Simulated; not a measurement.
# Zn6As2N8, r2SCAN: a self-consistent calculation at fixed positions

Program: an electronic-structure code (development build), plane waves with its own PAW datasets. The cell is a known structure type with other elements put in, at an estimated volume. It was generated, and needn't be a real material.

## Input

Lengths are in Å, energies in eV and positions fractional. Keys for the starting density, mixing and convergence are left out.

```yaml
crystal:
  lattice:
    - [6.765955, 0.0, 0.0]
    - [0.0, 5.860935, 0.0]
    - [0.0, 0.0, 5.487459]
  atoms:
    - { symbol: Zn, position: [0.2512, 0.8455, 0.6592] }
    - { symbol: Zn, position: [0.2488, 0.1545, 0.1592] }
    - { symbol: Zn, position: [0.7488, 0.8455, 0.6592] }
    - { symbol: Zn, position: [0.7512, 0.1545, 0.1592] }
    - { symbol: Zn, position: [0.0, 0.3205, 0.6775] }
    - { symbol: Zn, position: [0.5, 0.6795, 0.1775] }
    - { symbol: As, position: [0.0, 0.674, 0.16] }
    - { symbol: As, position: [0.5, 0.326, 0.66] }
    - { symbol: "N", position: [0.752, 0.842, 0.025] }
    - { symbol: "N", position: [0.748, 0.158, 0.525] }
    - { symbol: "N", position: [0.248, 0.842, 0.025] }
    - { symbol: "N", position: [0.252, 0.158, 0.525] }
    - { symbol: "N", position: [0.0, 0.295, 0.104] }
    - { symbol: "N", position: [0.5, 0.705, 0.604] }
    - { symbol: "N", position: [0.0, 0.68, 0.59] }
    - { symbol: "N", position: [0.5, 0.32, 0.09] }
kpoints:
  mp_grid: { grid: [3, 3, 4], shift: [0.5, 0.0, 0.0] }
magnetization:
  spin_polarized: false
scf:
  occupations: { method: fermi_dirac }
  lower_state_search: "off"
hamiltonian:
  pseudopotentials: { kind: paw }
  xc: r2scan
basis:
  ecutwfc: 500
```

## Result

- Free energy: -32753.3480 eV per cell, -2047.0842 eV per atom (its zero depends on the PAW datasets)
- Energy extrapolated to zero smearing: -32753.2212 eV per cell
- Valence electrons: 142
- k-points at the start of the run: 12
- Spin: not polarised

Electrons near each atom are the smooth valence density's integral over a sphere (radii in Å: Zn 1.40, As 1.40, N 1.02). The spheres may overlap, only waves up to 11 Å⁻¹ are summed, and the values aren't ionic charges.

| Atom | Electrons |
|---|---|
| Zn 1 | 12.04 |
| Zn 2 | 12.04 |
| Zn 3 | 12.04 |
| Zn 4 | 12.04 |
| Zn 5 | 11.23 |
| Zn 6 | 11.23 |
| As 7 | 13.82 |
| As 8 | 13.82 |
| N 9 | 4.75 |
| N 10 | 4.75 |
| N 11 | 4.75 |
| N 12 | 4.75 |
| N 13 | 4.72 |
| N 14 | 4.72 |
| N 15 | 4.65 |
| N 16 | 4.65 |

Long-wave Fourier components of the smooth valence density, as its integral over the cell times exp(-iG·r), in electrons:

| h k l | d, Å | Re | Im |
|---|---|---|---|
| 0 1 0 | 5.861 | 6.46 | 0.00 |
| 1 1 0 | 4.430 | 0.00 | 2.82 |
| 1 -1 0 | 4.430 | 0.00 | -2.82 |
| 1 0 1 | 4.262 | 3.94 | -3.24 |
| 1 0 -1 | 4.262 | 3.94 | 3.24 |
| 0 1 1 | 4.006 | -0.43 | 2.50 |
| 0 1 -1 | 4.006 | 0.43 | 2.50 |
| 1 1 1 | 3.447 | -0.57 | 0.85 |
| 1 1 -1 | 3.447 | -0.57 | -0.85 |
| 1 -1 1 | 3.447 | -0.57 | 0.85 |
| 1 -1 -1 | 3.447 | -0.57 | -0.85 |
| 2 0 0 | 3.383 | 3.21 | 0.00 |
| 0 2 0 | 2.930 | -49.2 | 0.00 |
| 2 1 0 | 2.930 | -46.9 | 0.00 |

This state isn't known to be the ground state.
